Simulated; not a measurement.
# Sn2F6Zn2AgAu, r2SCAN: a self-consistent calculation at fixed positions

Program: an electronic-structure code (development build), plane waves with its own PAW datasets. The cell is a stack of two films. It was generated, and needn't be a real material.

## Input

Lengths are in Å, energies in eV and positions fractional. Keys for the starting density, mixing and convergence are left out.

```yaml
crystal:
  lattice:
    - [5.275876, 0.040589, -0.01791]
    - [2.673089, 4.560535, 0.055287]
    - [-0.032815, 0.135913, 9.555147]
  atoms:
    - { symbol: Sn, position: [0.739571, 0.669143, 0.082708] }
    - { symbol: Sn, position: [0.434959, 0.290843, 0.41893] }
    - { symbol: F, position: [0.62332, 0.005488, 0.270403] }
    - { symbol: F, position: [0.125714, 0.486498, 0.244409] }
    - { symbol: F, position: [0.245817, 0.621671, 0.584113] }
    - { symbol: F, position: [0.725175, 0.161219, 0.575642] }
    - { symbol: F, position: [0.262115, 0.224505, 0.546811] }
    - { symbol: F, position: [0.568627, 0.444125, 0.266624] }
    - { symbol: Zn, position: [0.145892, 0.765165, 0.931055] }
    - { symbol: Zn, position: [0.449714, 0.102926, 0.792895] }
    - { symbol: Ag, position: [0.806587, 0.40671, 0.873944] }
    - { symbol: Au, position: [0.145978, 0.698649, 0.727047] }
kpoints:
  mp_grid: { grid: [4, 4, 2], shift: [0.5, 0.0, 0.5] }
magnetization:
  spin_polarized: false
scf:
  occupations: { method: gaussian, width: 0.0418 }
  lower_state_search: "off"
hamiltonian:
  pseudopotentials: { kind: paw }
  xc: r2scan
basis:
  ecutwfc: 500
```

## Result

- Free energy: -44339.2376 eV per cell, -3694.9365 eV per atom (its zero depends on the PAW datasets)
- Energy extrapolated to zero smearing: -44339.2356 eV per cell
- Valence electrons: 132
- k-points at the start of the run: 16
- Spin: not polarised

Electrons near each atom are the smooth valence density's integral over a sphere (radii in Å: Sn 1.40, F 0.96, Zn 1.40, Ag 1.40, Au 1.40). The spheres may overlap, only waves up to 11 Å⁻¹ are summed, and the values aren't ionic charges.

| Atom | Electrons |
|---|---|
| Sn 1 | 12.09 |
| Sn 2 | 13.43 |
| F 3 | 6.76 |
| F 4 | 6.71 |
| F 5 | 7.66 |
| F 6 | 6.75 |
| F 7 | 6.96 |
| F 8 | 6.76 |
| Zn 9 | 11.98 |
| Zn 10 | 10.87 |
| Ag 11 | 18.11 |
| Au 12 | 20.31 |

Long-wave Fourier components of the smooth valence density, as its integral over the cell times exp(-iG·r), in electrons:

| h k l | d, Å | Re | Im |
|---|---|---|---|
| 0 0 1 | 9.552 | 3.83 | 21.9 |
| 0 0 2 | 4.776 | -12.9 | 12.7 |
| 1 1 0 | 4.592 | 0.50 | 27.0 |
| 0 1 0 | 4.538 | -22.8 | -1.45 |
| 1 0 0 | 4.530 | -6.02 | -5.60 |
| 1 1 1 | 4.152 | -2.40 | -11.9 |
| 0 1 1 | 4.145 | -15.1 | 25.9 |
| 1 0 -1 | 4.126 | 0.09 | 4.63 |
| 1 1 -1 | 4.126 | -1.38 | -42.3 |
| 1 0 1 | 4.061 | 29.9 | 36.3 |
| 0 1 -1 | 4.055 | -0.53 | 19.0 |
| 0 1 2 | 3.338 | 18.2 | -7.66 |
| 1 1 2 | 3.324 | 8.43 | -6.39 |
| 1 0 -2 | 3.321 | 6.61 | 9.13 |

This state isn't known to be the ground state.
